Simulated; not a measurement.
# BaTiF3, a composed functional: a self-consistent calculation at fixed positions

Program: an electronic-structure code (development build), plane waves with its own PAW datasets. The cell is a known structure type with other elements put in, at an estimated volume. It was generated, and needn't be a real material.

## Input

Lengths are in Å, energies in eV and positions fractional. Keys for the starting density, mixing and convergence are left out.

```yaml
crystal:
  lattice:
    - [4.18760698, 0.0, 0.0]
    - [0.01198455, 4.18758578, 0.0]
    - [0.01198455, 0.01195326, 4.18757569]
  atoms:
    - { symbol: Ba, position: [0.0, 0.0, 0.0], spin: 0.0 }
    - { symbol: Ti, position: [0.4893, 0.4893, 0.4893], spin: 1.0 }
    - { symbol: F, position: [0.5113, 0.5113, 0.02], spin: 0.0 }
    - { symbol: F, position: [0.02, 0.5113, 0.5113], spin: 0.0 }
    - { symbol: F, position: [0.5113, 0.02, 0.5113], spin: 0.0 }
kpoints:
  mp_grid: { grid: [3, 3, 3], shift: [0, 0, 0] }
magnetization:
  spin_polarized: true
scf:
  occupations: { method: fermi_dirac }
hamiltonian:
  pseudopotentials: { kind: paw }
  xc:
    exchange: pbe
    correlation: pbe
    exx: [{ coeff: 0.197, omega: 0.422 }, { coeff: 0.083 }]
basis:
  ecutwfc: 420
```

## Result

The hybrid ran on the mesh above. Its free energy and density were then corrected to a 4×4×4 mesh, by adding the change that a PBE run showed between the two meshes.

- Free energy: -10881.4754 eV per cell, -2176.2951 eV per atom (its zero depends on the PAW datasets)
- Valence electrons: 43
- Spin: collinear
- Total spin moment of the cell: about 2.8 μB

Electrons near each atom are the smooth valence density's integral over a sphere (radii in Å: Ba 1.40, Ti 1.40, F 0.96). The spheres may overlap, only waves up to 11 Å⁻¹ are summed, and the values aren't ionic charges. The spin moments are the program's own, from other spheres that don't overlap.

| Atom | Electrons | Spin moment, μB |
|---|---|---|
| Ba 1 | 7.40 | 0.10 |
| Ti 2 | 11.54 | 1.43 |
| F 3 | 6.78 | 0.04 |
| F 4 | 6.78 | 0.04 |
| F 5 | 6.78 | 0.05 |

Long-wave Fourier components of the smooth valence density, as its integral over the cell times exp(-iG·r), in electrons:

| h k l | d, Å | Re | Im |
|---|---|---|---|
| 0 0 1 | 4.188 | -9.88 | -0.52 |
| 0 1 0 | 4.188 | -9.89 | -0.51 |
| 1 0 0 | 4.188 | -9.88 | -0.52 |
| 0 1 1 | 2.965 | 5.33 | 2.37 |
| 1 0 1 | 2.965 | 5.42 | 2.37 |
| 1 1 0 | 2.965 | 5.33 | 2.37 |
| 0 1 -1 | 2.957 | 5.27 | 0.00 |
| 1 0 -1 | 2.957 | 5.35 | 0.00 |
| 1 -1 0 | 2.957 | 5.27 | 0.00 |
| 1 1 1 | 2.425 | 9.86 | -5.09 |
| 1 1 -1 | 2.415 | 10.1 | -1.71 |
| 1 -1 1 | 2.415 | 10.1 | -1.71 |
| 1 -1 -1 | 2.415 | 10.1 | 1.71 |
| 0 0 2 | 2.094 | 18.9 | -1.54 |

This state isn't known to be the ground state.
